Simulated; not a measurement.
# Sr2WO4, a composed functional: a self-consistent calculation at fixed positions

Program: an electronic-structure code (development build), plane waves with its own PAW datasets. The cell is a known structure type with other elements put in, at an estimated volume. It was generated, and needn't be a real material.

## Input

Lengths are in Å, energies in eV and positions fractional. Keys for the starting density, mixing and convergence are left out.

```yaml
crystal:
  lattice:
    - [0.0, 3.773819, 0.0]
    - [3.773819, 0.0, 0.0]
    - [1.886909, 1.886909, -6.226253]
  atoms:
    - { symbol: Sr, position: [0.356, 0.356, 0.288] }
    - { symbol: Sr, position: [0.644, 0.644, 0.712] }
    - { symbol: W, position: [0.0, 0.0, 0.0] }
    - { symbol: O, position: [0.5, 0.0, 0.0] }
    - { symbol: O, position: [0.0, 0.5, 0.0] }
    - { symbol: O, position: [0.157, 0.157, 0.686] }
    - { symbol: O, position: [0.843, 0.843, 0.314] }
kpoints:
  mp_grid: { grid: [5, 5, 3], shift: [0.0, 0.0, 0.5] }
magnetization:
  spin_polarized: false
scf:
  occupations: { method: fermi_dirac }
  lower_state_search: "off"
hamiltonian:
  pseudopotentials: { kind: paw }
  xc: { exchange: slater, correlation: pbe }
basis:
  ecutwfc: 420
```

## Result

- Free energy: -19044.7636 eV per cell, -2720.6805 eV per atom (its zero depends on the PAW datasets)
- Energy extrapolated to zero smearing: -19044.7222 eV per cell
- Valence electrons: 58
- k-points at the start of the run: 24
- Spin: not polarised

Electrons near each atom are the smooth valence density's integral over a sphere (radii in Å: Sr 1.40, W 1.40, O 0.95). The spheres may overlap, only waves up to 11 Å⁻¹ are summed, and the values aren't ionic charges.

| Atom | Electrons |
|---|---|
| Sr 1 | 8.20 |
| Sr 2 | 8.20 |
| W 3 | 14.12 |
| O 4 | 5.88 |
| O 5 | 5.88 |
| O 6 | 5.66 |
| O 7 | 5.66 |

Long-wave Fourier components of the smooth valence density, as its integral over the cell times exp(-iG·r), in electrons:

| h k l | d, Å | Re | Im |
|---|---|---|---|
| 0 0 1 | 6.226 | 14.8 | 0.00 |
| 0 1 1 | 3.612 | 7.16 | 0.00 |
| 1 0 1 | 3.612 | 7.16 | 0.00 |
| 0 1 0 | 3.612 | 7.16 | 0.00 |
| 1 0 0 | 3.612 | 7.16 | 0.00 |
| 0 0 2 | 3.113 | 1.65 | 0.00 |
| 0 1 2 | 2.792 | 6.02 | 0.00 |
| 0 1 -1 | 2.792 | 6.01 | 0.00 |
| 1 0 2 | 2.792 | 6.02 | 0.00 |
| 1 0 -1 | 2.792 | 6.01 | 0.00 |
| 1 1 1 | 2.668 | 14.4 | 0.00 |
| 1 -1 0 | 2.668 | 14.4 | 0.00 |
| 1 -1 1 | 2.453 | -6.64 | 0.00 |
| 1 -1 -1 | 2.453 | -6.64 | 0.00 |

This state isn't known to be the ground state.
